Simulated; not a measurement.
# O6CaBa2, r2SCAN: a self-consistent calculation at fixed positions

Program: an electronic-structure code (development build), plane waves with its own PAW datasets. The cell is a crystal's, with a point defect. It was generated, and needn't be a real material.

## Input

Lengths are in Å, energies in eV and positions fractional. Keys for the starting density, mixing and convergence are left out.

```yaml
crystal:
  lattice:
    - [-0.02386, 5.7749, 0.04734]
    - [5.902035, -0.02386, -0.016744]
    - [2.950943, 2.842003, -4.141281]
  atoms:
    - { symbol: O, position: [0.277329, 0.234137, 0.986935] }
    - { symbol: O, position: [0.230884, 0.719373, 0.997035] }
    - { symbol: O, position: [0.742799, 0.789105, 0.003193] }
    - { symbol: O, position: [0.79325, 0.242824, 0.012131] }
    - { symbol: Ca, position: [0.490854, 0.48251, 0.037194] }
    - { symbol: Ba, position: [0.743763, 0.257666, 0.524908] }
    - { symbol: Ba, position: [0.264478, 0.77433, 0.48285] }
    - { symbol: O, position: [0.241068, 0.195093, 0.568462] }
    - { symbol: O, position: [0.800213, 0.796766, 0.406338] }
kpoints:
  mp_grid: { grid: [4, 4, 4], shift: [0.5, 0.5, 0.0] }
magnetization:
  spin_polarized: false
scf:
  occupations: { method: fermi_dirac, width: 0.0155 }
  lower_state_search: "off"
hamiltonian:
  pseudopotentials: { kind: paw }
  xc: r2scan
total_charge: 2
basis:
  ecutwfc: 500
```

## Result

- Free energy: -17166.0297 eV per cell, -1907.3366 eV per atom (its zero depends on the PAW datasets)
- Energy extrapolated to zero smearing: -17166.0231 eV per cell
- Valence electrons: 64
- k-points at the start of the run: 32
- Spin: not polarised

Electrons near each atom are the smooth valence density's integral over a sphere (radii in Å: O 0.95, Ca 1.40, Ba 1.40). The spheres may overlap, only waves up to 11 Å⁻¹ are summed, and the values aren't ionic charges.

| Atom | Electrons |
|---|---|
| O 1 | 5.28 |
| O 2 | 5.29 |
| O 3 | 5.26 |
| O 4 | 5.23 |
| Ca 5 | 8.93 |
| Ba 6 | 7.27 |
| Ba 7 | 7.27 |
| O 8 | 5.26 |
| O 9 | 5.16 |

Long-wave Fourier components of the smooth valence density, as its integral over the cell times exp(-iG·r), in electrons:

| h k l | d, Å | Re | Im |
|---|---|---|---|
| 0 1 1 | 4.825 | -3.43 | 0.87 |
| 0 1 0 | 4.800 | -2.44 | -1.07 |
| 1 0 0 | 4.779 | -5.46 | -0.86 |
| 1 0 1 | 4.707 | -2.84 | 0.94 |
| 0 0 1 | 4.156 | 7.70 | -2.04 |
| 1 -1 0 | 4.144 | 6.03 | -0.68 |
| 1 1 1 | 4.111 | 6.07 | 2.12 |
| 1 -1 -1 | 2.958 | 4.07 | 4.73 |
| 0 2 1 | 2.951 | 4.35 | -1.30 |
| 1 1 0 | 2.934 | 4.34 | 2.38 |
| 1 -1 1 | 2.912 | 4.94 | 1.51 |
| 1 1 2 | 2.912 | 3.72 | -2.62 |
| 2 0 1 | 2.887 | 4.11 | -0.47 |
| 1 -2 -1 | 2.522 | -1.17 | -0.35 |

This state isn't known to be the ground state.
